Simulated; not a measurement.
# Ag6Se4Rb2, RPBE: a self-consistent calculation at fixed positions

Program: an electronic-structure code (development build), plane waves with its own PAW datasets. The cell is disordered. It was generated, and needn't be a real material.

## Input

Lengths are in Å, energies in eV and positions fractional. Keys for the starting density, mixing and convergence are left out.

```yaml
crystal:
  lattice:
    - [6.622428, 0.510611, -1.218593]
    - [-0.340771, 7.266109, 1.185148]
    - [-0.201162, -0.124884, 6.970867]
  atoms:
    - { symbol: Ag, position: [0.093744, 0.830549, 0.624676] }
    - { symbol: Ag, position: [0.416942, 0.82452, 0.172985] }
    - { symbol: Se, position: [0.801369, 0.99675, 0.299271] }
    - { symbol: Se, position: [0.375792, 0.602624, 0.523182] }
    - { symbol: Ag, position: [0.799817, 0.61467, 0.370255] }
    - { symbol: Ag, position: [0.914622, 0.432117, 0.057947] }
    - { symbol: Ag, position: [0.037897, 0.262352, 0.479562] }
    - { symbol: Ag, position: [0.088603, 0.094004, 0.906707] }
    - { symbol: Se, position: [0.732481, 0.354978, 0.680772] }
    - { symbol: Se, position: [0.174535, 0.461688, 0.791817] }
    - { symbol: Rb, position: [0.433703, 0.302118, 0.236371] }
    - { symbol: Rb, position: [0.608119, 0.92545, 0.751305] }
kpoints:
  mp_grid: { grid: [3, 3, 3], shift: [0.0, 0.0, 0.5] }
magnetization:
  spin_polarized: false
scf:
  occupations: { method: methfessel_paxton, width: 0.0144 }
  lower_state_search: "off"
hamiltonian:
  pseudopotentials: { kind: paw }
  xc: rpbe
basis:
  ecutwfc: 420
```

## Result

- Free energy: -74039.8499 eV per cell, -6169.9875 eV per atom (its zero depends on the PAW datasets)
- Energy extrapolated to zero smearing: -74039.8498 eV per cell
- Valence electrons: 196
- k-points at the start of the run: 14
- Spin: not polarised

Electrons near each atom are the smooth valence density's integral over a sphere (radii in Å: Ag 1.40, Se 1.40, Rb 1.40). The spheres may overlap, only waves up to 11 Å⁻¹ are summed, and the values aren't ionic charges.

| Atom | Electrons |
|---|---|
| Ag 1 | 17.92 |
| Ag 2 | 17.89 |
| Se 3 | 14.87 |
| Se 4 | 14.88 |
| Ag 5 | 17.93 |
| Ag 6 | 17.91 |
| Ag 7 | 17.92 |
| Ag 8 | 17.91 |
| Se 9 | 14.86 |
| Se 10 | 14.91 |
| Rb 11 | 7.51 |
| Rb 12 | 7.49 |

Long-wave Fourier components of the smooth valence density, as its integral over the cell times exp(-iG·r), in electrons:

| h k l | d, Å | Re | Im |
|---|---|---|---|
| 0 1 0 | 7.289 | -15.7 | -1.74 |
| 0 0 1 | 6.745 | -23.3 | 1.04 |
| 1 0 0 | 6.599 | 37.9 | 0.65 |
| 0 1 1 | 5.361 | 26.0 | -20.2 |
| 1 0 -1 | 5.314 | -25.1 | -26.5 |
| 1 1 0 | 4.971 | 7.35 | -34.4 |
| 1 -1 0 | 4.817 | -10.4 | 23.8 |
| 0 1 -1 | 4.622 | -2.76 | -6.52 |
| 1 -1 -1 | 4.493 | -18.3 | 0.56 |
| 1 0 1 | 4.284 | 22.7 | 10.9 |
| 1 1 -1 | 4.119 | -9.37 | -35.3 |
| 1 1 1 | 3.893 | -28.2 | 5.19 |
| 0 2 0 | 3.645 | 8.84 | 22.8 |
| 1 -1 1 | 3.522 | -6.23 | -2.93 |

This state isn't known to be the ground state.
